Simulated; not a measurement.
# Ba2S6Ta2Se, PBE: a self-consistent calculation at fixed positions

Program: an electronic-structure code (development build), plane waves with its own PAW datasets. The cell is a crystal's, with a point defect. It was generated, and needn't be a real material.

## Input

Lengths are in Å, energies in eV and positions fractional. Keys for the starting density, mixing and convergence are left out.

```yaml
crystal:
  lattice:
    - [7.046292, 0.129709, 0.343765]
    - [-3.410815, 6.155309, 0.030461]
    - [0.288429, 0.196037, 5.993052]
  atoms:
    - { symbol: Ba, position: [0.329167, 0.679148, 0.748827] }
    - { symbol: Ba, position: [0.670554, 0.331754, 0.255887] }
    - { symbol: S, position: [0.171399, 0.33959, 0.243506] }
    - { symbol: S, position: [0.827073, 0.16574, 0.7473] }
    - { symbol: S, position: [0.663777, 0.833517, 0.257841] }
    - { symbol: S, position: [0.822258, 0.661185, 0.760435] }
    - { symbol: S, position: [0.174749, 0.83366, 0.266141] }
    - { symbol: S, position: [0.338715, 0.172427, 0.752745] }
    - { symbol: Ta, position: [0.002518, 0.003129, 0.001612] }
    - { symbol: Ta, position: [0.998869, 0.998888, 0.483383] }
    - { symbol: Se, position: [0.394601, 0.600005, 0.281353] }
kpoints:
  mp_grid: { grid: [3, 3, 3], shift: [0.0, 0.0, 0.5] }
magnetization:
  spin_polarized: false
scf:
  occupations: { method: fermi_dirac }
hamiltonian:
  pseudopotentials: { kind: paw }
  xc: pbe
total_charge: 2
basis:
  ecutwfc: 420
```

## Result

- Free energy: -42669.6293 eV per cell, -3879.0572 eV per atom (its zero depends on the PAW datasets)
- Energy extrapolated to zero smearing: -42669.5729 eV per cell
- Valence electrons: 96
- k-points at the start of the run: 14
- Spin: not polarised

Electrons near each atom are the smooth valence density's integral over a sphere (radii in Å: Ba 1.40, S 1.32, Ta 1.40, Se 1.40). The spheres may overlap, only waves up to 11 Å⁻¹ are summed, and the values aren't ionic charges.

| Atom | Electrons |
|---|---|
| Ba 1 | 7.28 |
| Ba 2 | 7.23 |
| S 3 | 6.12 |
| S 4 | 5.25 |
| S 5 | 6.06 |
| S 6 | 5.21 |
| S 7 | 5.34 |
| S 8 | 5.24 |
| Ta 9 | 10.98 |
| Ta 10 | 11.04 |
| Se 11 | 16.47 |

Long-wave Fourier components of the smooth valence density, as its integral over the cell times exp(-iG·r), in electrons:

| h k l | d, Å | Re | Im |
|---|---|---|---|
| 0 1 0 | 6.208 | 7.66 | 8.50 |
| 1 0 0 | 6.195 | 7.08 | -8.82 |
| 1 -1 0 | 6.029 | 21.7 | 13.5 |
| 0 0 1 | 5.963 | -3.28 | -14.8 |
| 1 0 1 | 4.567 | -3.25 | 10.4 |
| 0 1 1 | 4.442 | 6.55 | 7.46 |
| 1 -1 1 | 4.352 | 9.99 | -6.91 |
| 0 1 -1 | 4.172 | -3.17 | -11.3 |
| 1 -1 -1 | 4.135 | -10.2 | 2.19 |
| 1 0 -1 | 4.069 | 7.74 | -7.20 |
| 1 1 0 | 3.616 | 29.9 | -0.04 |
| 1 -2 0 | 3.516 | 21.3 | -10.3 |
| 2 -1 0 | 3.509 | 21.7 | -10.4 |
| 1 1 1 | 3.244 | -2.50 | -12.5 |

This state isn't known to be the ground state.
